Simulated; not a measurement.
# As2Cs2H4O8, PBE: a self-consistent calculation at fixed positions

Program: an electronic-structure code (development build), plane waves with its own PAW datasets. The cell is disordered. It was generated, and needn't be a real material.

## Input

Lengths are in Å, energies in eV and positions fractional. Keys for the starting density, mixing and convergence are left out.

```yaml
crystal:
  lattice:
    - [6.688234, -0.425099, -0.600902]
    - [0.66161, 6.581678, -0.270764]
    - [0.247022, -0.011282, 5.822501]
  atoms:
    - { symbol: As, position: [0.198769, 0.942501, 0.937221] }
    - { symbol: As, position: [0.598153, 0.127967, 0.44691] }
    - { symbol: Cs, position: [0.850515, 0.458086, 0.829435] }
    - { symbol: Cs, position: [0.297627, 0.59219, 0.363409] }
    - { symbol: H, position: [0.870119, 0.656859, 0.389535] }
    - { symbol: H, position: [0.698231, 0.112926, 0.045946] }
    - { symbol: H, position: [0.608589, 0.741239, 0.097655] }
    - { symbol: H, position: [0.180342, 0.185225, 0.62586] }
    - { symbol: O, position: [0.362983, 0.395287, 0.871036] }
    - { symbol: O, position: [0.010654, 0.145387, 0.189848] }
    - { symbol: O, position: [0.609868, 0.842429, 0.655567] }
    - { symbol: O, position: [0.439354, 0.694712, 0.874029] }
    - { symbol: O, position: [0.735307, 0.445576, 0.321681] }
    - { symbol: O, position: [0.286704, 0.103531, 0.279563] }
    - { symbol: O, position: [0.507271, 0.048367, 0.864329] }
    - { symbol: O, position: [0.862677, 0.987413, 0.87736] }
kpoints:
  mp_grid: { grid: [3, 3, 3], shift: [0.0, 0.5, 0.5] }
magnetization:
  spin_polarized: false
scf:
  occupations: { method: fermi_dirac, width: 0.1116 }
  lower_state_search: "off"
hamiltonian:
  pseudopotentials: { kind: paw }
  xc: pbe
basis:
  ecutwfc: 420
```

## Result

- Free energy: -25627.5183 eV per cell, -1601.7199 eV per atom (its zero depends on the PAW datasets)
- Energy extrapolated to zero smearing: -25627.3584 eV per cell
- Valence electrons: 100
- k-points at the start of the run: 14
- Spin: not polarised

Electrons near each atom are the smooth valence density's integral over a sphere (radii in Å: As 1.40, Cs 1.40, H 0.66, O 0.95). The spheres may overlap, only waves up to 11 Å⁻¹ are summed, and the values aren't ionic charges.

| Atom | Electrons |
|---|---|
| As 1 | 13.48 |
| As 2 | 13.35 |
| Cs 3 | 6.71 |
| Cs 4 | 6.70 |
| H 5 | 0.43 |
| H 6 | 0.41 |
| H 7 | 0.40 |
| H 8 | 0.43 |
| O 9 | 5.22 |
| O 10 | 5.25 |
| O 11 | 5.27 |
| O 12 | 5.29 |
| O 13 | 5.31 |
| O 14 | 5.34 |
| O 15 | 5.29 |
| O 16 | 5.31 |

Long-wave Fourier components of the smooth valence density, as its integral over the cell times exp(-iG·r), in electrons:

| h k l | d, Å | Re | Im |
|---|---|---|---|
| 1 0 0 | 6.716 | -16.1 | -3.26 |
| 0 1 0 | 6.611 | 20.0 | -7.39 |
| 0 0 1 | 5.817 | 9.70 | 5.85 |
| 1 1 0 | 4.804 | 4.83 | -6.31 |
| 1 -1 0 | 4.623 | -8.52 | -4.41 |
| 1 0 -1 | 4.500 | 13.6 | -9.94 |
| 0 1 -1 | 4.449 | 19.6 | 3.89 |
| 1 0 1 | 4.301 | 10.2 | -20.2 |
| 0 1 1 | 4.290 | -4.99 | 11.2 |
| 1 1 -1 | 3.817 | 12.7 | -11.1 |
| 1 -1 -1 | 3.629 | 17.9 | -4.24 |
| 1 -1 1 | 3.610 | 5.78 | -2.91 |
| 1 1 1 | 3.601 | 8.52 | -18.2 |
| 2 0 0 | 3.358 | -6.73 | -3.19 |

This state isn't known to be the ground state.
